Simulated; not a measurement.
# Cu4Sc4O8, PBE +U: a self-consistent calculation at fixed positions

Program: an electronic-structure code (development build), plane waves with its own PAW datasets. The cell matches entry 4000156 of the Crystallography Open Database, at 0.974 times its volume per atom.

## Input

Lengths are in Å, energies in eV and positions fractional. Keys for the starting density, mixing and convergence are left out.

```yaml
crystal:
  lattice:
    - [6.3724541, 0.0, 0.0]
    - [-1.59311352, 2.75935826, 0.0]
    - [0.0, 0.0, 11.28520665]
  atoms:
    - { symbol: Cu, position: [0.16665, 0.6667, 0.25] }
    - { symbol: Cu, position: [0.66665, 0.6667, 0.25] }
    - { symbol: Cu, position: [0.3333, 0.3333, 0.75] }
    - { symbol: Cu, position: [0.8333, 0.3333, 0.75] }
    - { symbol: Sc, position: [0.0, 0.0, 0.5] }
    - { symbol: Sc, position: [0.5, 0.0, 0.5] }
    - { symbol: Sc, position: [0.0, 0.0, 0.0] }
    - { symbol: Sc, position: [0.5, 0.0, 0.0] }
    - { symbol: O, position: [0.16665, 0.6667, 0.08928] }
    - { symbol: O, position: [0.66665, 0.6667, 0.08928] }
    - { symbol: O, position: [0.3333, 0.3333, 0.58928] }
    - { symbol: O, position: [0.8333, 0.3333, 0.58928] }
    - { symbol: O, position: [0.16665, 0.6667, 0.41072] }
    - { symbol: O, position: [0.66665, 0.6667, 0.41072] }
    - { symbol: O, position: [0.33335, 0.3334, 0.91072] }
    - { symbol: O, position: [0.83335, 0.3334, 0.91072] }
kpoints:
  mp_grid: { grid: [3, 6, 2], shift: [0.5, 0.0, 0.0] }
magnetization:
  spin_polarized: false
scf:
  occupations: { method: methfessel_paxton, width: 0.011 }
hamiltonian:
  pseudopotentials: { kind: paw }
  xc: pbe
  hubbard: { projectors: atomic, sites: [{ species: Cu, l: d, u_eff: 6.26 }] }
basis:
  ecutwfc: 420
```

## Result

- Free energy: -39598.9458 eV per cell, -2474.9341 eV per atom (its zero depends on the PAW datasets)
- Energy extrapolated to zero smearing: -39598.9458 eV per cell
- Valence electrons: 168
- k-points at the start of the run: 20
- Spin: not polarised

Electrons near each atom are the smooth valence density's integral over a sphere (radii in Å: Cu 1.40, Sc 1.40, O 0.95). The spheres may overlap, only waves up to 11 Å⁻¹ are summed, and the values aren't ionic charges.

| Atom | Electrons |
|---|---|
| Cu 1 | 19.16 |
| Cu 2 | 19.16 |
| Cu 3 | 19.16 |
| Cu 4 | 19.16 |
| Sc 5 | 10.09 |
| Sc 6 | 10.09 |
| Sc 7 | 10.09 |
| Sc 8 | 10.09 |
| O 9 | 5.80 |
| O 10 | 5.80 |
| O 11 | 5.80 |
| O 12 | 5.80 |
| O 13 | 5.80 |
| O 14 | 5.80 |
| O 15 | 5.80 |
| O 16 | 5.80 |

Eigenvalues of the Hubbard occupation matrices (for one spin):

- Cu 1 3d: 0.93 1.00 1.00 1.00 1.00
- Cu 2 3d: 0.93 1.00 1.00 1.00 1.00
- Cu 3 3d: 0.93 1.00 1.00 1.00 1.00
- Cu 4 3d: 0.93 1.00 1.00 1.00 1.00

Long-wave Fourier components of the smooth valence density, as its integral over the cell times exp(-iG·r), in electrons:

| h k l | d, Å | Re | Im |
|---|---|---|---|
| 0 0 2 | 5.643 | -14.2 | 0.00 |
| 0 0 4 | 2.821 | 59.4 | 0.00 |
| 0 1 0 | 2.759 | -21.7 | 0.00 |
| 2 0 0 | 2.759 | -21.7 | -0.01 |
| 2 -1 0 | 2.759 | -21.7 | -0.01 |
| 0 1 1 | 2.680 | 63.1 | 0.00 |
| 0 1 -1 | 2.680 | -63.1 | 0.00 |
| 2 0 1 | 2.680 | -63.1 | -0.02 |
| 2 0 -1 | 2.680 | 63.1 | 0.02 |
| 2 -1 1 | 2.680 | 63.1 | 0.02 |
| 2 -1 -1 | 2.680 | -63.1 | -0.02 |
| 0 1 2 | 2.479 | 40.8 | 0.00 |
| 0 1 -2 | 2.479 | 40.8 | 0.00 |
| 2 0 2 | 2.479 | 40.8 | 0.01 |

This state isn't known to be the ground state.
